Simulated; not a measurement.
# Rh3In3Tm3, r2SCAN: a self-consistent calculation at fixed positions

Program: an electronic-structure code (development build), plane waves with its own PAW datasets. The cell is strained, with displaced atoms. It was generated, and needn't be a real material.

## Input

Lengths are in Å, energies in eV and positions fractional. Keys for the starting density, mixing and convergence are left out.

```yaml
crystal:
  lattice:
    - [3.710178, 6.425849, -0.03721]
    - [-3.785944, 6.469592, 0.011437]
    - [-0.024771, -0.007577, 3.790011]
  atoms:
    - { symbol: Rh, position: [0.981051, 0.041903, 0.544567] }
    - { symbol: In, position: [0.757866, 0.266913, 0.985878] }
    - { symbol: In, position: [0.293605, 0.004086, 0.975152] }
    - { symbol: In, position: [0.988116, 0.751236, 0.024579] }
    - { symbol: Tm, position: [0.374485, 0.589088, 0.481195] }
    - { symbol: Tm, position: [0.636603, 0.982356, 0.475748] }
    - { symbol: Tm, position: [0.988357, 0.394769, 0.488041] }
    - { symbol: Rh, position: [0.301666, 0.317394, 0.964053] }
    - { symbol: Rh, position: [0.637189, 0.689247, 0.042715] }
kpoints:
  mp_grid: { grid: [3, 3, 5], shift: [0.5, 0.5, 0.5] }
magnetization:
  spin_polarized: false
scf:
  occupations: { method: fermi_dirac }
  lower_state_search: standard
hamiltonian:
  pseudopotentials: { kind: paw }
  xc: r2scan
basis:
  ecutwfc: 500
```

## Result

- Free energy: -74851.6720 eV per cell, -8316.8524 eV per atom (its zero depends on the PAW datasets)
- Energy extrapolated to zero smearing: -74851.1812 eV per cell
- Valence electrons: 159
- k-points at the start of the run: 23
- Spin: not polarised

Electrons near each atom are the smooth valence density's integral over a sphere (radii in Å: Rh 1.40, In 1.40, Tm 1.40). The spheres may overlap, only waves up to 11 Å⁻¹ are summed, and the values aren't ionic charges.

| Atom | Electrons |
|---|---|
| Rh 1 | 16.56 |
| In 2 | 11.80 |
| In 3 | 11.84 |
| In 4 | 11.65 |
| Tm 5 | 20.86 |
| Tm 6 | 21.00 |
| Tm 7 | 21.03 |
| Rh 8 | 16.43 |
| Rh 9 | 16.41 |

Long-wave Fourier components of the smooth valence density, as its integral over the cell times exp(-iG·r), in electrons:

| h k l | d, Å | Re | Im |
|---|---|---|---|
| 0 1 0 | 6.513 | -0.35 | -3.41 |
| 1 1 0 | 6.447 | -6.52 | -1.74 |
| 1 0 0 | 6.447 | 1.65 | 2.71 |
| 0 0 1 | 3.790 | -13.5 | -2.30 |
| 1 2 0 | 3.748 | -6.19 | 14.5 |
| 1 -1 0 | 3.748 | 5.02 | 33.5 |
| 2 1 0 | 3.710 | 6.93 | -14.2 |
| 0 1 1 | 3.289 | 7.05 | 6.91 |
| 1 0 -1 | 3.286 | -15.5 | -9.18 |
| 1 1 -1 | 3.273 | -11.0 | -9.33 |
| 0 1 -1 | 3.263 | -10.2 | -2.14 |
| 1 1 1 | 3.261 | -11.2 | -1.32 |
| 0 2 0 | 3.257 | 13.3 | 1.10 |
| 1 0 1 | 3.248 | -4.23 | 0.04 |

This state isn't known to be the ground state.
